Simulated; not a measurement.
# Nb2Nd2F8, PBE: a self-consistent calculation at fixed positions

Program: an electronic-structure code (development build), plane waves with its own PAW datasets. The cell is a slab in vacuum. It was generated, and needn't be a real material.

## Input

Lengths are in Å, energies in eV and positions fractional. Keys for the starting density, mixing and convergence are left out.

```yaml
crystal:
  lattice:
    - [6.908037, 0.0, 0.0]
    - [0.087314, -8.016226, 0.0]
    - [0.0, 0.0, 11.636627]
  atoms:
    - { symbol: Nb, position: [0.033397, 0.369724, 0.263803] }
    - { symbol: Nb, position: [0.561104, 0.600688, 0.270786] }
    - { symbol: Nd, position: [0.03425, 0.839671, 0.27294] }
    - { symbol: Nd, position: [0.547597, 0.086737, 0.240772] }
    - { symbol: F, position: [0.77547, 0.308701, 0.201821] }
    - { symbol: F, position: [0.092686, 0.289228, 0.009464] }
    - { symbol: F, position: [0.7432, 0.903257, 0.15863] }
    - { symbol: F, position: [0.157709, 0.912984, 0.050134] }
    - { symbol: F, position: [0.461976, 0.129367, 0.036726] }
    - { symbol: F, position: [0.194179, 0.146705, 0.241528] }
    - { symbol: F, position: [0.498668, 0.575485, 0.07987] }
    - { symbol: F, position: [0.096511, 0.557902, 0.198722] }
kpoints:
  mp_grid: { grid: [3, 3, 1], shift: [0.0, 0.5, 0.0] }
magnetization:
  spin_polarized: false
scf:
  occupations: { method: fermi_dirac }
  lower_state_search: "off"
hamiltonian:
  pseudopotentials: { kind: paw }
  xc: pbe
basis:
  ecutwfc: 420
```

## Result

- Free energy: -30223.2207 eV per cell, -2518.6017 eV per atom (its zero depends on the PAW datasets)
- Energy extrapolated to zero smearing: -30222.3223 eV per cell
- Valence electrons: 110
- k-points at the start of the run: 5
- Spin: not polarised

Electrons near each atom are the smooth valence density's integral over a sphere (radii in Å: Nb 1.40, Nd 1.40, F 0.96). The spheres may overlap, only waves up to 11 Å⁻¹ are summed, and the values aren't ionic charges.

| Atom | Electrons |
|---|---|
| Nb 1 | 11.66 |
| Nb 2 | 10.79 |
| Nd 3 | 11.38 |
| Nd 4 | 11.43 |
| F 5 | 6.70 |
| F 6 | 6.44 |
| F 7 | 6.66 |
| F 8 | 6.50 |
| F 9 | 6.52 |
| F 10 | 6.68 |
| F 11 | 6.52 |
| F 12 | 6.80 |

Long-wave Fourier components of the smooth valence density, as its integral over the cell times exp(-iG·r), in electrons:

| h k l | d, Å | Re | Im |
|---|---|---|---|
| 0 0 1 | 11.637 | 31.7 | -83.0 |
| 0 1 0 | 8.016 | 3.31 | -8.00 |
| 1 0 0 | 6.908 | 5.27 | -5.15 |
| 0 1 1 | 6.601 | 3.01 | -6.40 |
| 0 1 -1 | 6.601 | 7.89 | -6.71 |
| 1 0 1 | 5.940 | -0.47 | -12.0 |
| 1 0 -1 | 5.940 | -5.24 | -1.04 |
| 0 0 2 | 5.818 | -39.5 | -21.0 |
| 1 1 0 | 5.261 | -6.76 | -4.09 |
| 1 -1 0 | 5.205 | 0.00 | -0.38 |
| 1 1 1 | 4.794 | -2.56 | 2.42 |
| 1 1 -1 | 4.794 | -2.16 | -6.37 |
| 1 -1 1 | 4.751 | 1.22 | 2.58 |
| 1 -1 -1 | 4.751 | 0.60 | -2.41 |

This state isn't known to be the ground state.
